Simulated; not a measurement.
# I2Au2Na4, PBE: a self-consistent calculation at fixed positions

Program: an electronic-structure code (development build), plane waves with its own PAW datasets. The cell is a known structure type with other elements put in, then strained and with its atoms displaced. It was generated, and needn't be a real material.

## Input

Lengths are in Å, energies in eV and positions fractional. Keys for the starting density, mixing and convergence are left out.

```yaml
crystal:
  lattice:
    - [5.035423, 4.085021, -0.028931]
    - [4.920932, -3.944535, -0.026424]
    - [0.034845, 0.001936, -6.246741]
  atoms:
    - { symbol: I, position: [0.181266, 0.805483, 0.758256] }
    - { symbol: I, position: [0.780756, 0.154931, 0.242246] }
    - { symbol: Au, position: [0.506106, 0.535691, 0.003375] }
    - { symbol: Au, position: [0.476219, 0.563801, 0.546385] }
    - { symbol: Na, position: [0.649837, 0.984457, 0.715166] }
    - { symbol: Na, position: [0.320575, 0.019384, 0.246932] }
    - { symbol: Na, position: [0.952763, 0.681252, 0.262665] }
    - { symbol: Na, position: [0.011987, 0.353222, 0.755201] }
kpoints:
  mp_grid: { grid: [3, 3, 3], shift: [0.0, 0.5, 0.5] }
magnetization:
  spin_polarized: false
scf:
  occupations: { method: fermi_dirac, width: 0.0199 }
  lower_state_search: "off"
hamiltonian:
  pseudopotentials: { kind: paw }
  xc: pbe
basis:
  ecutwfc: 420
```

## Result

- Free energy: -47271.9555 eV per cell, -5908.9944 eV per atom (its zero depends on the PAW datasets)
- Energy extrapolated to zero smearing: -47271.9528 eV per cell
- Valence electrons: 108
- k-points at the start of the run: 14
- Spin: not polarised

Electrons near each atom are the smooth valence density's integral over a sphere (radii in Å: I 1.40, Au 1.40, Na 1.40). The spheres may overlap, only waves up to 11 Å⁻¹ are summed, and the values aren't ionic charges.

| Atom | Electrons |
|---|---|
| I 1 | 15.19 |
| I 2 | 15.10 |
| Au 3 | 17.73 |
| Au 4 | 17.80 |
| Na 5 | 8.17 |
| Na 6 | 8.16 |
| Na 7 | 8.19 |
| Na 8 | 8.15 |

Long-wave Fourier components of the smooth valence density, as its integral over the cell times exp(-iG·r), in electrons:

| h k l | d, Å | Re | Im |
|---|---|---|---|
| 1 0 0 | 6.337 | -17.1 | 0.43 |
| 0 0 1 | 6.247 | 0.21 | 4.23 |
| 0 1 0 | 6.163 | -10.9 | 12.8 |
| 1 1 0 | 4.976 | 37.8 | -2.27 |
| 1 0 1 | 4.465 | 15.6 | -0.63 |
| 1 0 -1 | 4.432 | -15.2 | 2.78 |
| 0 1 1 | 4.402 | -15.6 | -11.2 |
| 0 1 -1 | 4.373 | 11.2 | 5.07 |
| 1 -1 0 | 4.014 | -1.96 | 8.54 |
| 1 1 1 | 3.913 | 7.12 | 1.80 |
| 1 1 -1 | 3.871 | -1.28 | -5.62 |
| 1 -1 1 | 3.377 | -8.95 | -6.01 |
| 1 -1 -1 | 3.376 | 13.0 | -3.54 |
| 2 0 0 | 3.168 | 13.2 | 0.22 |

This state isn't known to be the ground state.
